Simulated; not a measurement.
# Ge3Pd3Mn3, a composed functional: a self-consistent calculation at fixed positions

Program: an electronic-structure code (development build), plane waves with its own PAW datasets. The cell is strained, with displaced atoms. It was generated, and needn't be a real material.

## Input

Lengths are in Å, energies in eV and positions fractional. Keys for the starting density, mixing and convergence are left out.

```yaml
crystal:
  lattice:
    - [3.224635, 5.65808, 0.101894]
    - [-3.453454, 5.790189, 0.029997]
    - [0.038737, 0.041027, 3.560622]
  atoms:
    - { symbol: Ge, position: [0.326445, 0.359705, 0.968861] }
    - { symbol: Ge, position: [0.627121, 0.718089, 0.980659] }
    - { symbol: Ge, position: [0.027943, 0.991803, 0.536159] }
    - { symbol: Pd, position: [0.209329, 0.767123, 0.097337] }
    - { symbol: Pd, position: [0.770303, 0.041225, 0.913625] }
    - { symbol: Pd, position: [0.991203, 0.244912, 0.036056] }
    - { symbol: Mn, position: [0.571413, 0.446132, 0.510824] }
    - { symbol: Mn, position: [0.368217, 0.982258, 0.532659] }
    - { symbol: Mn, position: [0.968786, 0.636003, 0.488483] }
kpoints:
  mp_grid: { grid: [3, 3, 5], shift: [0.0, 0.0, 0.5] }
magnetization:
  spin_polarized: false
scf:
  occupations: { method: cold, width: 0.0532 }
  lower_state_search: "off"
hamiltonian:
  pseudopotentials: { kind: paw }
  xc: { exchange: { slater: 0.86, rpbe: 0.14 }, correlation: pbe }
basis:
  ecutwfc: 420
```

## Result

- Free energy: -44525.6840 eV per cell, -4947.2982 eV per atom (its zero depends on the PAW datasets)
- Energy extrapolated to zero smearing: -44525.6832 eV per cell
- Valence electrons: 141
- k-points at the start of the run: 23
- Spin: not polarised

Electrons near each atom are the smooth valence density's integral over a sphere (radii in Å: Ge 1.40, Pd 1.40, Mn 1.40). The spheres may overlap, only waves up to 11 Å⁻¹ are summed, and the values aren't ionic charges.

| Atom | Electrons |
|---|---|
| Ge 1 | 12.97 |
| Ge 2 | 13.08 |
| Ge 3 | 14.89 |
| Pd 4 | 17.95 |
| Pd 5 | 17.85 |
| Pd 6 | 17.51 |
| Mn 7 | 14.25 |
| Mn 8 | 14.61 |
| Mn 9 | 14.28 |

Long-wave Fourier components of the smooth valence density, as its integral over the cell times exp(-iG·r), in electrons:

| h k l | d, Å | Re | Im |
|---|---|---|---|
| 0 1 0 | 5.867 | 11.5 | 6.25 |
| 1 1 0 | 5.720 | 18.3 | -3.27 |
| 1 0 0 | 5.666 | 11.6 | -4.44 |
| 0 0 1 | 3.559 | 11.1 | 4.35 |
| 1 2 0 | 3.369 | 8.44 | -9.74 |
| 1 -1 0 | 3.336 | 8.88 | 1.24 |
| 2 1 0 | 3.255 | 4.32 | 1.78 |
| 1 0 1 | 3.057 | -9.05 | -3.51 |
| 1 1 1 | 3.054 | -5.87 | 0.55 |
| 0 1 -1 | 3.053 | -6.30 | -16.3 |
| 0 1 1 | 3.033 | 6.50 | -0.64 |
| 1 1 -1 | 2.990 | 4.97 | 8.01 |
| 1 0 -1 | 2.973 | 10.3 | 8.27 |
| 0 2 0 | 2.934 | 2.83 | 1.32 |

This state isn't known to be the ground state.
